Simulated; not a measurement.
# Nd2O2F2, PBE: a self-consistent calculation at fixed positions

Program: an electronic-structure code (development build), plane waves with its own PAW datasets. The cell is a known structure type with other elements put in, at an estimated volume. It was generated, and needn't be a real material.

## Input

Lengths are in Å, energies in eV and positions fractional. Keys for the starting density, mixing and convergence are left out.

```yaml
crystal:
  lattice:
    - [4.08266291, 0.0, 0.0]
    - [0.0, 4.08266291, 0.0]
    - [0.0, 0.0, 5.84007508]
  atoms:
    - { symbol: Nd, position: [0.0, 0.5, 0.778] }
    - { symbol: Nd, position: [0.5, 0.0, 0.222] }
    - { symbol: O, position: [0.0, 0.0, 0.5] }
    - { symbol: O, position: [0.5, 0.5, 0.5] }
    - { symbol: F, position: [0.0, 0.0, 0.0] }
    - { symbol: F, position: [0.5, 0.5, 0.0] }
kpoints:
  mp_grid: { grid: [5, 5, 3], shift: [0.0, 0.0, 0.0] }
magnetization:
  spin_polarized: true
scf:
  occupations: { method: fermi_dirac }
hamiltonian:
  pseudopotentials: { kind: paw }
  xc: pbe
basis:
  ecutwfc: 420
```

## Result

- Free energy: -17422.3164 eV per cell, -2903.7194 eV per atom (its zero depends on the PAW datasets)
- Energy extrapolated to zero smearing: -17422.2700 eV per cell
- Valence electrons: 54
- k-points at the start of the run: 38 (the crystal's symmetry wasn't imposed)
- Spin: collinear
- Total spin moment of the cell: about 6.0 μB

Electrons near each atom are the smooth valence density's integral over a sphere (radii in Å: Nd 1.40, O 0.95, F 0.96). The spheres may overlap, only waves up to 11 Å⁻¹ are summed, and the values aren't ionic charges. The spin moments are the program's own, from other spheres that don't overlap.

| Atom | Electrons | Spin moment, μB |
|---|---|---|
| Nd 1 | 11.45 | 3.01 |
| Nd 2 | 11.45 | 3.01 |
| O 3 | 5.52 | -0.17 |
| O 4 | 5.52 | -0.17 |
| F 5 | 6.76 | 0.00 |
| F 6 | 6.76 | 0.00 |

Long-wave Fourier components of the smooth valence density, as the integral over the cell of the density times exp(-iG·r), in electrons:

| h k l | d, Å | Re | Im |
|---|---|---|---|
| 0 0 1 | 5.840 | 5.30 | 0.00 |
| 0 1 1 | 3.346 | 0.00 | -14.7 |
| 0 1 -1 | 3.346 | 0.00 | 14.7 |
| 1 0 1 | 3.346 | 0.00 | 14.7 |
| 1 0 -1 | 3.346 | 0.00 | -14.7 |
| 0 0 2 | 2.920 | 7.83 | 0.00 |
| 1 1 0 | 2.887 | 7.08 | 0.00 |
| 1 -1 0 | 2.887 | 7.08 | 0.00 |
| 1 1 1 | 2.588 | 0.07 | 0.00 |
| 1 1 -1 | 2.588 | 0.07 | 0.00 |
| 1 -1 1 | 2.588 | 0.07 | 0.00 |
| 1 -1 -1 | 2.588 | 0.07 | 0.00 |
| 0 1 2 | 2.375 | 0.00 | -3.46 |
| 0 1 -2 | 2.375 | 0.00 | 3.46 |

This state isn't known to be the ground state. An open f shell has many self-consistent states, and a run often ends in a higher one.
